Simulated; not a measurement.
# LaTl, RPBE: a self-consistent calculation at fixed positions

Program: an electronic-structure code (development build), plane waves with its own PAW datasets. The cell is a known structure type with other elements put in, then strained and with its atoms displaced. It was generated, and needn't be a real material.

## Input

Lengths are in Å, energies in eV and positions fractional. Keys for the starting density, mixing and convergence are left out.

```yaml
crystal:
  lattice:
    - [3.950139, 0.01602, -0.031884]
    - [0.01602, 3.945827, -0.008899]
    - [-0.031884, -0.008899, 3.935679]
  atoms:
    - { symbol: La, position: [0.432526, 0.437464, 0.471156] }
    - { symbol: Tl, position: [0.06888, 0.9734, 0.024894] }
kpoints:
  mp_grid: { grid: [5, 5, 5], shift: [0.5, 0.0, 0.5] }
magnetization:
  spin_polarized: false
scf:
  occupations: { method: fermi_dirac, width: 0.0111 }
  lower_state_search: "off"
hamiltonian:
  pseudopotentials: { kind: paw }
  xc: rpbe
basis:
  ecutwfc: 420
```

## Result

- Free energy: -17719.1043 eV per cell, -8859.5522 eV per atom (its zero depends on the PAW datasets)
- Energy extrapolated to zero smearing: -17719.1039 eV per cell
- Valence electrons: 24
- k-points at the start of the run: 63
- Spin: not polarised

Electrons near each atom are the smooth valence density's integral over a sphere (radii in Å: La 1.40, Tl 1.40). The spheres may overlap, only waves up to 11 Å⁻¹ are summed, and the values aren't ionic charges.

| Atom | Electrons |
|---|---|
| La 1 | 8.27 |
| Tl 2 | 11.44 |

Long-wave Fourier components of the smooth valence density, as its integral over the cell times exp(-iG·r), in electrons:

| h k l | d, Å | Re | Im |
|---|---|---|---|
| 1 0 0 | 3.950 | 2.74 | -6.18 |
| 0 1 0 | 3.946 | 3.34 | -0.79 |
| 0 0 1 | 3.935 | 3.02 | -2.46 |
| 1 0 -1 | 2.811 | 9.55 | -0.90 |
| 1 1 0 | 2.803 | 8.53 | 0.86 |
| 0 1 -1 | 2.792 | 9.35 | 2.74 |
| 1 -1 0 | 2.780 | 8.63 | -3.45 |
| 0 1 1 | 2.780 | 9.15 | 1.91 |
| 1 0 1 | 2.765 | 7.99 | -1.56 |
| 1 1 -1 | 2.299 | 2.87 | -1.88 |
| 1 -1 -1 | 2.280 | 2.03 | -1.67 |
| 1 1 1 | 2.267 | 3.00 | -3.79 |
| 1 -1 1 | 2.262 | 1.20 | -3.64 |
| 2 0 0 | 1.975 | 3.26 | -1.75 |

This state isn't known to be the ground state.
